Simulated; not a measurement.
# Ho2O2Cl2, LDA with spin-orbit coupling: a self-consistent calculation at fixed positions

Program: an electronic-structure code (development build), plane waves with its own PAW datasets. The cell is strained, with displaced atoms. It was generated, and needn't be a real material.

## Input

Lengths are in Å, energies in eV and positions fractional. Keys for the starting density, mixing and convergence are left out.

```yaml
crystal:
  lattice:
    - [3.994905, 0.00639, -0.000444]
    - [0.00639, 4.01556, 0.001608]
    - [-0.000752, 0.002728, 6.784985]
  atoms:
    - { symbol: Ho, position: [0.016021, 0.50463, 0.173858], spin: 4, spin_axis: [-0.00011, 0.0004, 1.0] }
    - { symbol: Ho, position: [0.511488, 0.998047, 0.836828], spin: 4, spin_axis: [-0.00011, 0.0004, 1.0] }
    - { symbol: O, position: [0.996762, 0.968711, 0.02356] }
    - { symbol: O, position: [0.529291, 0.527144, 0.980397] }
    - { symbol: Cl, position: [0.980082, 0.518532, 0.620247] }
    - { symbol: Cl, position: [0.525462, 0.999139, 0.371251] }
kpoints:
  mp_grid: { grid: [5, 5, 3], shift: [0.0, 0.0, 0.0] }
magnetization:
  noncollinear: true
  spin_orbit: true
scf:
  occupations: { method: fermi_dirac, width: 0.0659 }
hamiltonian:
  pseudopotentials: { kind: paw_fr }
  xc: lda
basis:
  ecutwfc: 420
```

## Result

- Free energy: -25434.9834 eV per cell, -4239.1639 eV per atom (its zero depends on the PAW datasets)
- Energy extrapolated to zero smearing: -25434.9199 eV per cell
- Valence electrons: 68
- k-points at the start of the run: 75
- Spin: spinor wavefunctions
- Total spin moment of the cell: about (0.7, -7.2, 2.5) μB

Electrons near each atom are the smooth valence density's integral over a sphere (radii in Å: Ho 1.40, O 0.95, Cl 1.28). The spheres may overlap, only waves up to 11 Å⁻¹ are summed, and the values aren't ionic charges. The spin moments are the program's own, under a smooth weight round each atom that overlaps its neighbours', so an atom can show some of a neighbour's spin and they needn't add up to the total.

| Atom | Electrons | Spin moment (x, y, z), μB |
|---|---|---|
| Ho 1 | 18.83 | 0.35, -3.33, 1.26 |
| Ho 2 | 18.84 | 0.27, -3.41, 1.08 |
| O 3 | 5.66 | 0.02, -0.20, 0.07 |
| O 4 | 5.66 | 0.02, -0.20, 0.07 |
| Cl 5 | 6.18 | 0.00, -0.02, 0.01 |
| Cl 6 | 6.18 | 0.00, -0.02, 0.01 |

Long-wave Fourier components of the smooth valence density, as its integral over the cell times exp(-iG·r), in electrons:

| h k l | d, Å | Re | Im |
|---|---|---|---|
| 0 0 1 | 6.785 | 21.0 | -0.99 |
| 0 1 0 | 4.016 | 0.01 | 3.16 |
| 1 0 0 | 3.995 | 0.08 | 1.98 |
| 0 1 1 | 3.457 | 0.90 | 20.0 |
| 0 1 -1 | 3.454 | 1.02 | -16.6 |
| 1 0 -1 | 3.443 | 1.20 | 20.9 |
| 1 0 1 | 3.442 | -3.17 | -20.9 |
| 0 0 2 | 3.393 | -5.55 | 0.78 |
| 1 1 0 | 2.837 | -23.8 | 2.34 |
| 1 -1 0 | 2.828 | -23.4 | 0.95 |
| 1 1 1 | 2.618 | 1.25 | 0.58 |
| 1 1 -1 | 2.617 | -1.54 | -0.01 |
| 1 -1 -1 | 2.611 | -0.56 | -0.12 |
| 1 -1 1 | 2.609 | 0.63 | 0.79 |

This state isn't known to be the ground state. An open f shell has many self-consistent states, and a run often ends in a higher one.
